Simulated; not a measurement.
# Mg2Ge2Ba, PBE: a self-consistent calculation at fixed positions

Program: an electronic-structure code (development build), plane waves with its own PAW datasets. The cell matches entry 7222655 of the Crystallography Open Database, at 1.001 times its volume per atom.

## Input

Lengths are in Å, energies in eV and positions fractional. Keys for the starting density, mixing and convergence are left out.

```yaml
crystal:
  lattice:
    - [0.0, 4.671369, 0.0]
    - [4.671369, 0.0, 0.0]
    - [2.335685, 2.335685, -5.666661]
  atoms:
    - { symbol: Mg, position: [0.75, 0.25, 0.5] }
    - { symbol: Mg, position: [0.25, 0.75, 0.5] }
    - { symbol: Ge, position: [0.386, 0.386, 0.228] }
    - { symbol: Ge, position: [0.614, 0.614, 0.772] }
    - { symbol: Ba, position: [0.0, 0.0, 0.0] }
kpoints:
  mp_grid: { grid: [4, 4, 3], shift: [0.0, 0.0, 0.5] }
magnetization:
  spin_polarized: false
scf:
  occupations: { method: fermi_dirac }
  lower_state_search: "off"
hamiltonian:
  pseudopotentials: { kind: paw }
  xc: pbe
basis:
  ecutwfc: 420
```

## Result

- Free energy: -18389.4942 eV per cell, -3677.8988 eV per atom (its zero depends on the PAW datasets)
- Energy extrapolated to zero smearing: -18389.4585 eV per cell
- Valence electrons: 58
- k-points at the start of the run: 17
- Spin: not polarised

Electrons near each atom are the smooth valence density's integral over a sphere (radii in Å: Mg 1.40, Ge 1.40, Ba 1.40). The spheres may overlap, only waves up to 11 Å⁻¹ are summed, and the values aren't ionic charges.

| Atom | Electrons |
|---|---|
| Mg 1 | 8.95 |
| Mg 2 | 8.95 |
| Ge 3 | 12.98 |
| Ge 4 | 12.98 |
| Ba 5 | 7.35 |

Long-wave Fourier components of the smooth valence density, as its integral over the cell times exp(-iG·r), in electrons:

| h k l | d, Å | Re | Im |
|---|---|---|---|
| 0 0 1 | 5.667 | -7.09 | 0.00 |
| 0 1 0 | 4.319 | -11.7 | 0.00 |
| 0 1 1 | 4.319 | -11.7 | 0.00 |
| 1 0 0 | 4.319 | -11.7 | 0.00 |
| 1 0 1 | 4.319 | -11.7 | 0.00 |
| 1 1 1 | 3.303 | 9.60 | 0.00 |
| 1 -1 0 | 3.303 | 9.59 | 0.00 |
| 0 1 2 | 2.937 | 13.9 | 0.00 |
| 0 1 -1 | 2.937 | 13.9 | 0.00 |
| 1 0 2 | 2.937 | 13.9 | 0.00 |
| 1 0 -1 | 2.937 | 13.9 | 0.00 |
| 1 1 0 | 2.854 | 19.5 | 0.00 |
| 1 1 2 | 2.854 | 19.5 | 0.00 |
| 1 -1 1 | 2.854 | 19.5 | 0.00 |

This state isn't known to be the ground state.
